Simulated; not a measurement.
# Cu4Si4Ho4, PBE: a self-consistent calculation at fixed positions

Program: an electronic-structure code (development build), plane waves with its own PAW datasets. The cell is strained, with displaced atoms. It was generated, and needn't be a real material.

## Input

Lengths are in Å, energies in eV and positions fractional. Keys for the starting density, mixing and convergence are left out.

```yaml
crystal:
  lattice:
    - [6.264954, 3.589439, -0.037629]
    - [-2.081388, 3.577435, 0.001036]
    - [-0.03437, -0.017717, 7.407498]
  atoms:
    - { symbol: Cu, position: [0.16189, 0.491954, 0.241711] }
    - { symbol: Cu, position: [0.663739, 0.995212, 0.229868] }
    - { symbol: Cu, position: [0.337458, 0.025606, 0.756951] }
    - { symbol: Cu, position: [0.822028, 0.492978, 0.755235] }
    - { symbol: Si, position: [0.170545, 0.484322, 0.75312] }
    - { symbol: Si, position: [0.682088, 0.99281, 0.759598] }
    - { symbol: Si, position: [0.327118, 0.020938, 0.251368] }
    - { symbol: Si, position: [0.835367, 0.520986, 0.247046] }
    - { symbol: Ho, position: [0.011291, 0.018936, 0.009734] }
    - { symbol: Ho, position: [0.49129, 0.485561, 0.007578] }
    - { symbol: Ho, position: [0.999048, 0.999586, 0.506045] }
    - { symbol: Ho, position: [0.487687, 0.510714, 0.498061] }
kpoints:
  mp_grid: { grid: [3, 4, 3], shift: [0.5, 0.0, 0.5] }
magnetization:
  spin_polarized: false
scf:
  occupations: { method: fermi_dirac }
  lower_state_search: "off"
hamiltonian:
  pseudopotentials: { kind: paw }
  xc: pbe
basis:
  ecutwfc: 420
```

## Result

- Free energy: -74318.2364 eV per cell, -6193.1864 eV per atom (its zero depends on the PAW datasets)
- Energy extrapolated to zero smearing: -74316.8649 eV per cell
- Valence electrons: 176
- k-points at the start of the run: 19
- Spin: not polarised

Electrons near each atom are the smooth valence density's integral over a sphere (radii in Å: Cu 1.40, Si 1.40, Ho 1.40). The spheres may overlap, only waves up to 11 Å⁻¹ are summed, and the values aren't ionic charges.

| Atom | Electrons |
|---|---|
| Cu 1 | 18.85 |
| Cu 2 | 18.73 |
| Cu 3 | 18.75 |
| Cu 4 | 18.79 |
| Si 5 | 3.48 |
| Si 6 | 3.46 |
| Si 7 | 3.52 |
| Si 8 | 3.45 |
| Ho 9 | 19.02 |
| Ho 10 | 18.99 |
| Ho 11 | 19.00 |
| Ho 12 | 18.97 |

Long-wave Fourier components of the smooth valence density, as its integral over the cell times exp(-iG·r), in electrons:

| h k l | d, Å | Re | Im |
|---|---|---|---|
| 0 0 1 | 7.407 | 4.88 | -1.46 |
| 1 0 0 | 7.220 | -0.95 | -2.80 |
| 1 0 -1 | 5.197 | 0.23 | 1.16 |
| 1 0 1 | 5.144 | -1.97 | -0.80 |
| 0 1 0 | 4.139 | -0.18 | -6.10 |
| 0 0 2 | 3.704 | -8.31 | -7.10 |
| 0 1 1 | 3.614 | 4.09 | -3.93 |
| 0 1 -1 | 3.612 | -1.55 | -4.80 |
| 2 0 0 | 3.610 | 25.3 | 0.65 |
| 1 -1 0 | 3.601 | 29.3 | 1.52 |
| 1 1 0 | 3.580 | 22.5 | -0.37 |
| 1 0 -2 | 3.309 | -1.22 | -2.26 |
| 1 0 2 | 3.281 | 2.65 | -4.36 |
| 2 0 -1 | 3.259 | 45.5 | -0.49 |

This state isn't known to be the ground state.
